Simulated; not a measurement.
# NaBiCs2Cl6, a composed functional: a self-consistent calculation at fixed positions

Program: an electronic-structure code (development build), plane waves with its own PAW datasets. The cell is disordered. It was generated, and needn't be a real material.

## Input

Lengths are in Å, energies in eV and positions fractional. Keys for the starting density, mixing and convergence are left out.

```yaml
crystal:
  lattice:
    - [7.175241, 0.315184, -0.788233]
    - [-0.760745, 6.050719, 0.100854]
    - [1.17825, 0.876892, 7.338833]
  atoms:
    - { symbol: Na, position: [0.415823, 0.601155, 0.48983] }
    - { symbol: Bi, position: [0.301648, 0.073276, 0.595952] }
    - { symbol: Cs, position: [0.900796, 0.773368, 0.896495] }
    - { symbol: Cs, position: [0.368141, 0.374336, 0.004875] }
    - { symbol: Cl, position: [0.705897, 0.078502, 0.203899] }
    - { symbol: Cl, position: [0.011475, 0.310794, 0.719013] }
    - { symbol: Cl, position: [0.089718, 0.870815, 0.300055] }
    - { symbol: Cl, position: [0.749914, 0.462974, 0.303356] }
    - { symbol: Cl, position: [0.067447, 0.342772, 0.382503] }
    - { symbol: Cl, position: [0.670179, 0.196277, 0.683623] }
kpoints:
  mp_grid: { grid: [3, 3, 3], shift: [0.0, 0.0, 0.5] }
magnetization:
  spin_polarized: false
scf:
  occupations: { method: fermi_dirac }
  lower_state_search: "off"
hamiltonian:
  pseudopotentials: { kind: paw }
  xc: { exchange: rpbe, correlation: pbe }
basis:
  ecutwfc: 420
```

## Result

- Free energy: -31767.5685 eV per cell, -3176.7568 eV per atom (its zero depends on the PAW datasets)
- Energy extrapolated to zero smearing: -31767.4725 eV per cell
- Valence electrons: 84
- k-points at the start of the run: 14
- Spin: not polarised

Electrons near each atom are the smooth valence density's integral over a sphere (radii in Å: Na 1.40, Bi 1.40, Cs 1.40, Cl 1.28). The spheres may overlap, only waves up to 11 Å⁻¹ are summed, and the values aren't ionic charges.

| Atom | Electrons |
|---|---|
| Na 1 | 8.15 |
| Bi 2 | 12.63 |
| Cs 3 | 6.71 |
| Cs 4 | 6.70 |
| Cl 5 | 6.13 |
| Cl 6 | 6.24 |
| Cl 7 | 6.14 |
| Cl 8 | 6.13 |
| Cl 9 | 6.18 |
| Cl 10 | 6.18 |

Long-wave Fourier components of the smooth valence density, as the integral over the cell of the density times exp(-iG·r), in electrons:

| h k l | d, Å | Re | Im |
|---|---|---|---|
| 0 0 1 | 7.421 | -16.8 | 0.46 |
| 1 0 0 | 7.186 | 2.41 | -6.08 |
| 0 1 0 | 6.036 | 1.15 | -15.0 |
| 1 0 1 | 5.337 | 9.66 | 9.92 |
| 1 0 -1 | 5.004 | -1.76 | 13.8 |
| 0 1 1 | 4.979 | 4.88 | 10.1 |
| 1 -1 0 | 4.839 | 2.19 | -5.05 |
| 0 1 -1 | 4.434 | -7.52 | -0.54 |
| 1 1 0 | 4.431 | 1.32 | -0.45 |
| 1 -1 -1 | 4.152 | 3.32 | -1.38 |
| 1 1 1 | 4.035 | -0.76 | 9.64 |
| 1 -1 1 | 3.962 | 6.90 | -0.56 |
| 0 0 2 | 3.711 | -1.97 | -1.64 |
| 1 1 -1 | 3.609 | -4.70 | 24.4 |

This state isn't known to be the ground state.
